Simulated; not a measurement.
# F6AgTa2, PBE with spin-orbit coupling: a self-consistent calculation at fixed positions

Program: an electronic-structure code (development build), plane waves with its own PAW datasets. The cell is a known structure type with other elements put in, at an estimated volume. It was generated, and needn't be a real material.

## Input

Lengths are in Å, energies in eV and positions fractional. Keys for the starting density, mixing and convergence are left out.

```yaml
crystal:
  lattice:
    - [0.0, 2.91327, 0.0]
    - [5.247359, -1.456635, 0.0]
    - [-1.400204, 1.456635, -8.000942]
  atoms:
    - { symbol: F, position: [0.01129, 0.78154, 0.75896] }
    - { symbol: F, position: [0.98871, 0.21846, 0.24104] }
    - { symbol: Ag, position: [0.0, 0.0, 0.0] }
    - { symbol: F, position: [0.78096, 0.68914, 0.12722] }
    - { symbol: F, position: [0.21904, 0.31086, 0.87278] }
    - { symbol: Ta, position: [0.31514, 0.92395, 0.29367] }
    - { symbol: Ta, position: [0.68486, 0.07605, 0.70633] }
    - { symbol: F, position: [0.34127, 0.22245, 0.53991] }
    - { symbol: F, position: [0.65873, 0.77755, 0.46009] }
kpoints:
  mp_grid: { grid: [6, 4, 3], shift: [0.5, 0.5, 0.0] }
magnetization:
  noncollinear: true
  spin_orbit: true
scf:
  occupations: { method: gaussian, width: 0.0241 }
hamiltonian:
  pseudopotentials: { kind: paw_fr }
  xc: pbe
basis:
  ecutwfc: 420
```

## Result

- Free energy: -32349.0314 eV per cell, -3594.3368 eV per atom (its zero depends on the PAW datasets)
- Energy extrapolated to zero smearing: -32349.0307 eV per cell
- Valence electrons: 87
- k-points at the start of the run: 36
- Spin: spinor wavefunctions, with every site's spin moment under 0.01 μB

Electrons near each atom are the smooth valence density's integral over a sphere (radii in Å: F 0.96, Ag 1.40, Ta 1.40). The spheres may overlap, only waves up to 11 Å⁻¹ are summed, and the values aren't ionic charges.

| Atom | Electrons |
|---|---|
| F 1 | 6.72 |
| F 2 | 6.72 |
| Ag 3 | 18.55 |
| F 4 | 6.72 |
| F 5 | 6.72 |
| Ta 6 | 11.18 |
| Ta 7 | 11.18 |
| F 8 | 6.72 |
| F 9 | 6.72 |

Long-wave Fourier components of the smooth valence density, as its integral over the cell times exp(-iG·r), in electrons:

| h k l | d, Å | Re | Im |
|---|---|---|---|
| 0 0 1 | 8.001 | 8.75 | 0.00 |
| 0 1 0 | 5.169 | 33.8 | 0.00 |
| 0 1 -1 | 4.729 | -1.22 | 0.00 |
| 0 1 1 | 4.036 | 12.5 | 0.00 |
| 0 0 2 | 4.000 | -1.33 | 0.00 |
| 0 1 -2 | 3.466 | 1.59 | 0.00 |
| 0 1 2 | 2.929 | 2.91 | 0.00 |
| 1 0 0 | 2.784 | 13.9 | 0.00 |
| 1 -1 1 | 2.784 | 13.9 | 0.00 |
| 1 0 1 | 2.740 | 20.2 | 0.00 |
| 1 -1 0 | 2.740 | 20.2 | 0.00 |
| 0 0 3 | 2.667 | 3.35 | 0.00 |
| 0 2 -1 | 2.594 | 12.2 | 0.00 |
| 0 2 0 | 2.584 | -7.69 | 0.00 |

A later search on this cell and these settings reached a state 11 meV per atom lower, so the state above isn't the ground state.
